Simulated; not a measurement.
# B2Be4O6F2V, a composed functional: a self-consistent calculation at fixed positions

Program: an electronic-structure code (development build), plane waves with its own PAW datasets. The cell is a crystal's, with a point defect. It was generated, and needn't be a real material.

## Input

Lengths are in Å, energies in eV and positions fractional. Keys for the starting density, mixing and convergence are left out.

```yaml
crystal:
  lattice:
    - [4.469642, 0.020551, -0.025665]
    - [-2.217024, 3.915112, 0.079122]
    - [-2.276947, 1.441515, 8.598349]
  atoms:
    - { symbol: B, position: [0.736035, 0.252027, 0.244395] }
    - { symbol: B, position: [0.260053, 0.753067, 0.751123] }
    - { symbol: Be, position: [0.448662, 0.560902, 0.309652] }
    - { symbol: Be, position: [0.067386, 0.942479, 0.189151] }
    - { symbol: Be, position: [0.560652, 0.426135, 0.692615] }
    - { symbol: Be, position: [0.928169, 0.065123, 0.806065] }
    - { symbol: O, position: [0.033528, 0.238528, 0.254935] }
    - { symbol: O, position: [0.747622, 0.563257, 0.249064] }
    - { symbol: O, position: [0.448657, 0.944468, 0.254028] }
    - { symbol: O, position: [0.947185, 0.750867, 0.753986] }
    - { symbol: O, position: [0.255908, 0.459643, 0.754517] }
    - { symbol: O, position: [0.558984, 0.052949, 0.755802] }
    - { symbol: F, position: [0.475975, 0.494073, 0.502209] }
    - { symbol: F, position: [0.00539, 0.004844, 0.010375] }
    - { symbol: V, position: [0.672193, 0.149824, 0.513314] }
kpoints:
  mp_grid: { grid: [5, 5, 2], shift: [0.0, 0.5, 0.0] }
magnetization:
  spin_polarized: false
scf:
  occupations: { method: fermi_dirac, width: 0.0803 }
  lower_state_search: "off"
hamiltonian:
  pseudopotentials: { kind: paw }
  xc: { exchange: r2scan, correlation: pbesol }
basis:
  ecutwfc: 500
```

## Result

- Free energy: -8664.7096 eV per cell, -577.6473 eV per atom (its zero depends on the PAW datasets)
- Energy extrapolated to zero smearing: -8664.6667 eV per cell
- Valence electrons: 77
- k-points at the start of the run: 26
- Spin: not polarised

Electrons near each atom are the smooth valence density's integral over a sphere (radii in Å: B 1.15, Be 1.31, O 0.95, F 0.96, V 1.40). The spheres may overlap, only waves up to 11 Å⁻¹ are summed, and the values aren't ionic charges.

| Atom | Electrons |
|---|---|
| B 1 | 5.61 |
| B 2 | 5.63 |
| Be 3 | 4.20 |
| Be 4 | 4.60 |
| Be 5 | 4.16 |
| Be 6 | 4.08 |
| O 7 | 6.04 |
| O 8 | 6.05 |
| O 9 | 6.06 |
| O 10 | 6.00 |
| O 11 | 6.09 |
| O 12 | 6.11 |
| F 13 | 6.85 |
| F 14 | 6.84 |
| V 15 | 12.13 |

Long-wave Fourier components of the smooth valence density, as its integral over the cell times exp(-iG·r), in electrons:

| h k l | d, Å | Re | Im |
|---|---|---|---|
| 0 0 1 | 8.559 | -11.8 | 0.66 |
| 0 0 2 | 4.280 | -15.3 | -1.34 |
| 0 1 0 | 3.859 | 6.34 | -7.60 |
| 1 0 0 | 3.859 | -4.63 | 8.25 |
| 1 -1 -1 | 3.840 | 10.1 | -0.57 |
| 0 1 1 | 3.788 | 2.21 | 7.44 |
| 1 0 -1 | 3.724 | 12.0 | -6.54 |
| 1 -1 0 | 3.677 | -2.09 | 2.43 |
| 1 -1 -2 | 3.353 | 8.47 | 0.94 |
| 1 0 1 | 3.343 | 21.3 | -8.03 |
| 0 1 -1 | 3.299 | 11.2 | 7.88 |
| 0 1 2 | 3.170 | 3.78 | -9.21 |
| 1 0 -2 | 3.096 | -5.11 | 5.58 |
| 1 -1 1 | 3.051 | 8.36 | -3.22 |

This state isn't known to be the ground state.
